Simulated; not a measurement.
# CuS, a composed functional: a self-consistent calculation at fixed positions

Program: an electronic-structure code (development build), plane waves with its own PAW datasets. The cell is a known structure type with other elements put in, then strained and with its atoms displaced. It was generated, and needn't be a real material.

## Input

Lengths are in Å, energies in eV and positions fractional. Keys for the starting density, mixing and convergence are left out.

```yaml
crystal:
  lattice:
    - [-0.008706, 2.74308, 2.85777]
    - [2.622672, -0.007081, 2.856145]
    - [2.626793, 2.745576, -0.011202]
  atoms:
    - { symbol: Cu, position: [0.002738, 0.976147, 0.053945] }
    - { symbol: S, position: [0.242484, 0.245021, 0.22664] }
kpoints:
  mp_grid: { grid: [6, 6, 6], shift: [0.5, 0.0, 0.0] }
magnetization:
  spin_polarized: false
scf:
  occupations: { method: fermi_dirac }
  lower_state_search: "off"
hamiltonian:
  pseudopotentials: { kind: paw }
  xc: { exchange: r2scan, correlation: pbe }
basis:
  ecutwfc: 500
```

## Result

- Free energy: -7536.6316 eV per cell, -3768.3158 eV per atom (its zero depends on the PAW datasets)
- Energy extrapolated to zero smearing: -7536.6008 eV per cell
- Valence electrons: 25
- k-points at the start of the run: 108
- Spin: not polarised

Electrons near each atom are the smooth valence density's integral over a sphere (radii in Å: Cu 1.40, S 1.32). The spheres may overlap, only waves up to 11 Å⁻¹ are summed, and the values aren't ionic charges.

| Atom | Electrons |
|---|---|
| Cu 1 | 18.49 |
| S 2 | 5.34 |

Long-wave Fourier components of the smooth valence density, as the integral over the cell of the density times exp(-iG·r), in electrons:

| h k l | d, Å | Re | Im |
|---|---|---|---|
| 0 0 1 | 3.172 | 14.4 | -7.75 |
| 1 0 0 | 3.169 | 15.0 | -3.10 |
| 0 1 0 | 3.166 | 14.7 | -0.62 |
| 1 1 1 | 3.155 | 13.8 | -0.31 |
| 1 1 0 | 2.862 | 11.7 | 1.68 |
| 1 0 1 | 2.748 | 10.9 | -5.30 |
| 0 1 1 | 2.629 | 11.4 | -2.92 |
| 0 1 -1 | 1.986 | 10.7 | 5.26 |
| 2 1 1 | 1.979 | 11.7 | -2.33 |
| 1 0 -1 | 1.941 | 11.2 | 3.47 |
| 1 2 1 | 1.932 | 11.7 | -0.48 |
| 1 -1 0 | 1.901 | 11.4 | -1.82 |
| 1 1 2 | 1.898 | 9.88 | -5.48 |
| 1 1 -1 | 1.709 | 8.81 | 4.30 |

This state isn't known to be the ground state.
